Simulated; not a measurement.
# Ni2Sb2Mn2, PBE: a self-consistent calculation at fixed positions

Program: an electronic-structure code (development build), plane waves with its own PAW datasets. The cell is strained, with displaced atoms. It was generated, and needn't be a real material.

## Input

Lengths are in Å, energies in eV and positions fractional. Keys for the starting density, mixing and convergence are left out.

```yaml
crystal:
  lattice:
    - [-2.942126, 5.86718, 2.938842]
    - [2.994715, -0.009167, 3.009765]
    - [2.932514, 2.902266, 0.053035]
  atoms:
    - { symbol: Ni, position: [0.131984, 0.397445, 0.24529] }
    - { symbol: Ni, position: [0.605549, 0.889368, 0.263776] }
    - { symbol: Sb, position: [0.24917, 0.715554, 0.541845] }
    - { symbol: Sb, position: [0.7579, 0.22556, 0.50254] }
    - { symbol: Mn, position: [0.020089, 0.005824, 0.968699] }
    - { symbol: Mn, position: [0.52317, 0.529377, 0.972813] }
kpoints:
  mp_grid: { grid: [3, 5, 5], shift: [0.5, 0.0, 0.0] }
magnetization:
  spin_polarized: false
scf:
  occupations: { method: fermi_dirac }
  lower_state_search: "off"
hamiltonian:
  pseudopotentials: { kind: paw }
  xc: pbe
basis:
  ecutwfc: 420
```

## Result

- Free energy: -32443.6856 eV per cell, -5407.2809 eV per atom (its zero depends on the PAW datasets)
- Energy extrapolated to zero smearing: -32443.4337 eV per cell
- Valence electrons: 96
- k-points at the start of the run: 38
- Spin: not polarised

Electrons near each atom are the smooth valence density's integral over a sphere (radii in Å: Ni 1.38, Sb 1.40, Mn 1.40). The spheres may overlap, only waves up to 11 Å⁻¹ are summed, and the values aren't ionic charges.

| Atom | Electrons |
|---|---|
| Ni 1 | 18.09 |
| Ni 2 | 18.03 |
| Sb 3 | 13.34 |
| Sb 4 | 13.24 |
| Mn 5 | 14.38 |
| Mn 6 | 14.44 |

Long-wave Fourier components of the smooth valence density, as its integral over the cell times exp(-iG·r), in electrons:

| h k l | d, Å | Re | Im |
|---|---|---|---|
| 1 0 0 | 6.775 | -1.15 | -1.83 |
| 0 1 0 | 3.596 | -0.90 | 2.17 |
| 0 1 1 | 3.574 | -2.77 | 1.33 |
| 1 0 1 | 3.503 | 1.35 | 0.71 |
| 1 -1 0 | 3.441 | -1.31 | 32.0 |
| 1 1 1 | 3.427 | 5.75 | 26.8 |
| 2 0 0 | 3.388 | 4.30 | -33.4 |
| 0 0 1 | 3.346 | 2.03 | -21.8 |
| 1 1 0 | 2.965 | 10.3 | -0.17 |
| 1 -1 -1 | 2.949 | 10.9 | -10.4 |
| 2 0 1 | 2.920 | 10.6 | -6.31 |
| 2 -1 0 | 2.720 | 2.49 | -2.99 |
| 2 1 1 | 2.716 | 3.30 | -0.55 |
| 1 0 -1 | 2.666 | 0.32 | -2.74 |

This state isn't known to be the ground state.
